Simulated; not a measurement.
# BeSi2Ru2, r2SCAN: a self-consistent calculation at fixed positions

Program: an electronic-structure code (development build), plane waves with its own PAW datasets. The cell is a known structure type with other elements put in, then strained and with its atoms displaced. It was generated, and needn't be a real material.

## Input

Lengths are in Å, energies in eV and positions fractional. Keys for the starting density, mixing and convergence are left out.

```yaml
crystal:
  lattice:
    - [0.017627, 3.817815, 0.050026]
    - [3.790123, 0.017627, 0.016855]
    - [1.883997, 1.858724, -4.430655]
  atoms:
    - { symbol: Be, position: [0.005934, 0.002413, 0.993856] }
    - { symbol: Si, position: [0.366348, 0.369977, 0.249924] }
    - { symbol: Si, position: [0.626158, 0.619278, 0.750219] }
    - { symbol: Ru, position: [0.751126, 0.250537, 0.495731] }
    - { symbol: Ru, position: [0.256429, 0.743249, 0.501184] }
kpoints:
  mp_grid: { grid: [5, 5, 4], shift: [0.0, 0.5, 0.5] }
magnetization:
  spin_polarized: false
scf:
  occupations: { method: cold, width: 0.0719 }
  lower_state_search: "off"
hamiltonian:
  pseudopotentials: { kind: paw }
  xc: r2scan
basis:
  ecutwfc: 500
```

## Result

- Free energy: -13151.6734 eV per cell, -2630.3347 eV per atom (its zero depends on the PAW datasets)
- Energy extrapolated to zero smearing: -13151.6734 eV per cell
- Valence electrons: 42
- k-points at the start of the run: 50
- Spin: not polarised

Electrons near each atom are the smooth valence density's integral over a sphere (radii in Å: Be 1.31, Si 1.40, Ru 1.40). The spheres may overlap, only waves up to 11 Å⁻¹ are summed, and the values aren't ionic charges.

| Atom | Electrons |
|---|---|
| Be 1 | 1.32 |
| Si 2 | 4.89 |
| Si 3 | 4.86 |
| Ru 4 | 16.09 |
| Ru 5 | 16.09 |

Long-wave Fourier components of the smooth valence density, as its integral over the cell times exp(-iG·r), in electrons:

| h k l | d, Å | Re | Im |
|---|---|---|---|
| 0 0 1 | 4.463 | -24.3 | -0.20 |
| 1 0 0 | 3.543 | -1.95 | -0.07 |
| 0 1 0 | 3.499 | -2.14 | -0.10 |
| 0 1 1 | 3.478 | -1.47 | -0.06 |
| 1 0 1 | 3.477 | -0.92 | -0.06 |
| 1 1 1 | 2.702 | -15.7 | 0.00 |
| 1 -1 0 | 2.677 | -15.5 | 0.74 |
| 1 0 -1 | 2.377 | 0.79 | 0.01 |
| 0 1 -1 | 2.350 | 1.31 | 0.02 |
| 1 1 0 | 2.337 | 14.8 | -0.07 |
| 0 1 2 | 2.330 | 0.84 | 0.04 |
| 1 0 2 | 2.317 | -0.10 | 0.03 |
| 1 -1 -1 | 2.308 | 14.4 | -0.77 |
| 1 1 2 | 2.286 | 14.3 | 0.21 |

This state isn't known to be the ground state.
